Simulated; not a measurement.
# ThCl6Cs2, a composed functional: a self-consistent calculation at fixed positions

Program: an electronic-structure code (development build), plane waves with its own PAW datasets. The cell matches entry 2310668 of the Crystallography Open Database, at 1.011 times its volume per atom.

## Input

Lengths are in Å, energies in eV and positions fractional. Keys for the starting density, mixing and convergence are left out.

```yaml
crystal:
  lattice:
    - [7.641136, 0.0, 0.0]
    - [-3.820568, 6.61742, 0.0]
    - [0.0, 0.0, 6.059519]
  atoms:
    - { symbol: Th, position: [0.0, 0.0, 0.0] }
    - { symbol: Cl, position: [0.178, 0.822, 0.256] }
    - { symbol: Cl, position: [0.178, 0.356, 0.256] }
    - { symbol: Cl, position: [0.644, 0.822, 0.256] }
    - { symbol: Cl, position: [0.822, 0.178, 0.744] }
    - { symbol: Cl, position: [0.356, 0.178, 0.744] }
    - { symbol: Cl, position: [0.822, 0.644, 0.744] }
    - { symbol: Cs, position: [0.3333, 0.6667, 0.75] }
    - { symbol: Cs, position: [0.6667, 0.3333, 0.25] }
kpoints:
  mp_grid: { grid: [2, 2, 2], shift: [0, 0, 0] }
magnetization:
  spin_polarized: false
scf:
  occupations: { method: fermi_dirac }
hamiltonian:
  pseudopotentials: { kind: paw }
  xc:
    exchange: pbe
    correlation: pbe
    exx: { coeff: 0.145, omega: 0.236 }
basis:
  ecutwfc: 420
```

## Result

The hybrid ran on the mesh above. Its free energy and density were then corrected to a 3×3×3 mesh, by adding the change that a PBE run showed between the two meshes.

- Free energy: -31080.9145 eV per cell, -3453.4349 eV per atom (its zero depends on the PAW datasets)
- Valence electrons: 72
- k-points at the start of the run: 6
- Spin: not polarised

Electrons near each atom are the smooth valence density's integral over a sphere (radii in Å: Th 1.40, Cl 1.28, Cs 1.40). The spheres may overlap, only waves up to 11 Å⁻¹ are summed, and the values aren't ionic charges.

| Atom | Electrons |
|---|---|
| Th 1 | 8.31 |
| Cl 2 | 6.21 |
| Cl 3 | 6.21 |
| Cl 4 | 6.21 |
| Cl 5 | 6.21 |
| Cl 6 | 6.21 |
| Cl 7 | 6.21 |
| Cs 8 | 6.68 |
| Cs 9 | 6.68 |

Long-wave Fourier components of the smooth valence density, as its integral over the cell times exp(-iG·r), in electrons:

| h k l | d, Å | Re | Im |
|---|---|---|---|
| 0 1 0 | 6.617 | 5.22 | 0.00 |
| 1 0 0 | 6.617 | 5.22 | 0.00 |
| 1 -1 0 | 6.617 | 5.21 | 0.00 |
| 0 0 1 | 6.059 | 7.14 | 0.00 |
| 0 1 1 | 4.469 | 7.95 | 0.00 |
| 0 1 -1 | 4.469 | 4.98 | 0.00 |
| 1 0 1 | 4.469 | 4.98 | 0.00 |
| 1 0 -1 | 4.469 | 7.95 | 0.00 |
| 1 -1 1 | 4.469 | 7.96 | 0.00 |
| 1 -1 -1 | 4.469 | 4.98 | 0.00 |
| 1 1 0 | 3.821 | 5.39 | 0.00 |
| 1 -2 0 | 3.821 | 5.39 | 0.00 |
| 2 -1 0 | 3.821 | 5.39 | 0.00 |
| 0 2 0 | 3.309 | -11.0 | 0.00 |

This state isn't known to be the ground state.
